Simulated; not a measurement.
# O8Be4Sn2, PBE: a self-consistent calculation at fixed positions

Program: an electronic-structure code (development build), plane waves with its own PAW datasets. The cell is a known structure type with other elements put in, then strained and with its atoms displaced. It was generated, and needn't be a real material.

## Input

Lengths are in Å, energies in eV and positions fractional. Keys for the starting density, mixing and convergence are left out.

```yaml
crystal:
  lattice:
    - [4.842925, 0.034052, 0.047067]
    - [0.060711, 8.679583, -0.042271]
    - [0.027098, -0.01365, 2.826973]
  atoms:
    - { symbol: O, position: [0.364094, 0.308682, 0.013902] }
    - { symbol: O, position: [0.641501, 0.678358, 0.986744] }
    - { symbol: O, position: [0.872936, 0.18531, 0.017648] }
    - { symbol: O, position: [0.133596, 0.816332, 0.982687] }
    - { symbol: Be, position: [0.05218, 0.320427, 0.509391] }
    - { symbol: Be, position: [0.943765, 0.685152, 0.516513] }
    - { symbol: Be, position: [0.55842, 0.179176, 0.500165] }
    - { symbol: Be, position: [0.443224, 0.828503, 0.513132] }
    - { symbol: Sn, position: [0.008449, 0.999812, 0.001923] }
    - { symbol: Sn, position: [0.494844, 0.4845, 0.018458] }
    - { symbol: O, position: [0.197265, 0.059867, 0.523839] }
    - { symbol: O, position: [0.784578, 0.947187, 0.503789] }
    - { symbol: O, position: [0.706096, 0.445425, 0.500148] }
    - { symbol: O, position: [0.299251, 0.558882, 0.531971] }
kpoints:
  mp_grid: { grid: [4, 2, 6], shift: [0.0, 0.5, 0.0] }
magnetization:
  spin_polarized: false
scf:
  occupations: { method: fermi_dirac, width: 0.0336 }
  lower_state_search: "off"
hamiltonian:
  pseudopotentials: { kind: paw }
  xc: pbe
basis:
  ecutwfc: 420
```

## Result

- Free energy: -16943.5767 eV per cell, -1210.2555 eV per atom (its zero depends on the PAW datasets)
- Energy extrapolated to zero smearing: -16943.5767 eV per cell
- Valence electrons: 84
- k-points at the start of the run: 24
- Spin: not polarised

Electrons near each atom are the smooth valence density's integral over a sphere (radii in Å: O 0.95, Be 1.31, Sn 1.40). The spheres may overlap, only waves up to 11 Å⁻¹ are summed, and the values aren't ionic charges.

| Atom | Electrons |
|---|---|
| O 1 | 6.01 |
| O 2 | 5.82 |
| O 3 | 5.93 |
| O 4 | 5.96 |
| Be 5 | 1.76 |
| Be 6 | 1.76 |
| Be 7 | 1.73 |
| Be 8 | 1.69 |
| Sn 9 | 16.05 |
| Sn 10 | 15.93 |
| O 11 | 6.13 |
| O 12 | 6.00 |
| O 13 | 6.10 |
| O 14 | 6.03 |

Long-wave Fourier components of the smooth valence density, as its integral over the cell times exp(-iG·r), in electrons:

| h k l | d, Å | Re | Im |
|---|---|---|---|
| 0 1 0 | 8.679 | 0.20 | -1.51 |
| 1 0 0 | 4.842 | 0.24 | -0.64 |
| 0 2 0 | 4.339 | 19.8 | 0.97 |
| 1 1 0 | 4.254 | 29.8 | 0.18 |
| 1 -1 0 | 4.203 | 30.3 | -1.25 |
| 1 2 0 | 3.255 | -1.28 | -1.60 |
| 1 -2 0 | 3.209 | 0.72 | 1.90 |
| 0 3 0 | 2.893 | 0.29 | -1.21 |
| 0 0 1 | 2.826 | 14.0 | 0.72 |
| 0 1 -1 | 2.695 | 1.83 | -1.38 |
| 0 1 1 | 2.680 | -1.72 | -0.12 |
| 1 3 0 | 2.499 | 6.58 | 1.43 |
| 1 -3 0 | 2.468 | 6.29 | -0.34 |
| 1 0 1 | 2.462 | 1.78 | -0.20 |

This state isn't known to be the ground state.
